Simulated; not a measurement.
# NdS2Rb, a composed functional: a self-consistent calculation at fixed positions

Program: an electronic-structure code (development build), plane waves with its own PAW datasets. The cell is a known structure type with other elements put in, at an estimated volume. It was generated, and needn't be a real material.

## Input

Lengths are in Å, energies in eV and positions fractional. Keys for the starting density, mixing and convergence are left out.

```yaml
crystal:
  lattice:
    - [2.11884784, 3.66995083, 0.0]
    - [-2.11884784, 3.66995083, 0.0]
    - [0.0, -2.44663322, 7.59673571]
  atoms:
    - { symbol: Nd, position: [0.5, 0.5, 0.5] }
    - { symbol: S, position: [0.2334, 0.2334, 0.7002] }
    - { symbol: S, position: [0.7666, 0.7666, 0.2998] }
    - { symbol: Rb, position: [0.0, 0.0, 0.0] }
kpoints:
  mp_grid: { grid: [5, 5, 3], shift: [0.5, 0.5, 0.5] }
magnetization:
  spin_polarized: false
scf:
  occupations: { method: fermi_dirac }
  lower_state_search: "off"
hamiltonian:
  pseudopotentials: { kind: paw }
  xc:
    exchange: { pbe: { weight: 1.0, kappa: 0.955, mu: 0.1351 } }
    correlation: { pbe: { weight: 1.0, beta: 0.0708 } }
basis:
  ecutwfc: 420
```

## Result

- Free energy: -12228.7962 eV per cell, -3057.1990 eV per atom (its zero depends on the PAW datasets)
- Energy extrapolated to zero smearing: -12228.4672 eV per cell
- Valence electrons: 35
- k-points at the start of the run: 24
- Spin: not polarised

Electrons near each atom are the smooth valence density's integral over a sphere (radii in Å: Nd 1.40, S 1.32, Rb 1.40). The spheres may overlap, only waves up to 11 Å⁻¹ are summed, and the values aren't ionic charges.

| Atom | Electrons |
|---|---|
| Nd 1 | 11.44 |
| S 2 | 5.30 |
| S 3 | 5.30 |
| Rb 4 | 7.48 |

Long-wave Fourier components of the smooth valence density, as its integral over the cell times exp(-iG·r), in electrons:

| h k l | d, Å | Re | Im |
|---|---|---|---|
| 0 0 1 | 7.597 | -7.72 | 0.00 |
| 0 0 2 | 3.798 | 7.66 | 0.00 |
| 1 1 -1 | 3.623 | -2.06 | 0.00 |
| 0 1 0 | 3.623 | -2.06 | 0.00 |
| 1 0 0 | 3.623 | -2.06 | 0.00 |
| 1 1 0 | 3.493 | 6.10 | 0.00 |
| 0 1 -1 | 3.493 | 6.10 | 0.00 |
| 1 0 -1 | 3.493 | 6.10 | 0.00 |
| 0 1 1 | 3.085 | 16.2 | 0.00 |
| 1 1 -2 | 3.085 | 16.2 | 0.00 |
| 1 0 1 | 3.085 | 16.2 | 0.00 |
| 1 1 1 | 2.858 | 0.17 | 0.00 |
| 0 1 -2 | 2.858 | 0.17 | 0.00 |
| 1 0 -2 | 2.858 | 0.17 | 0.00 |

This state isn't known to be the ground state.
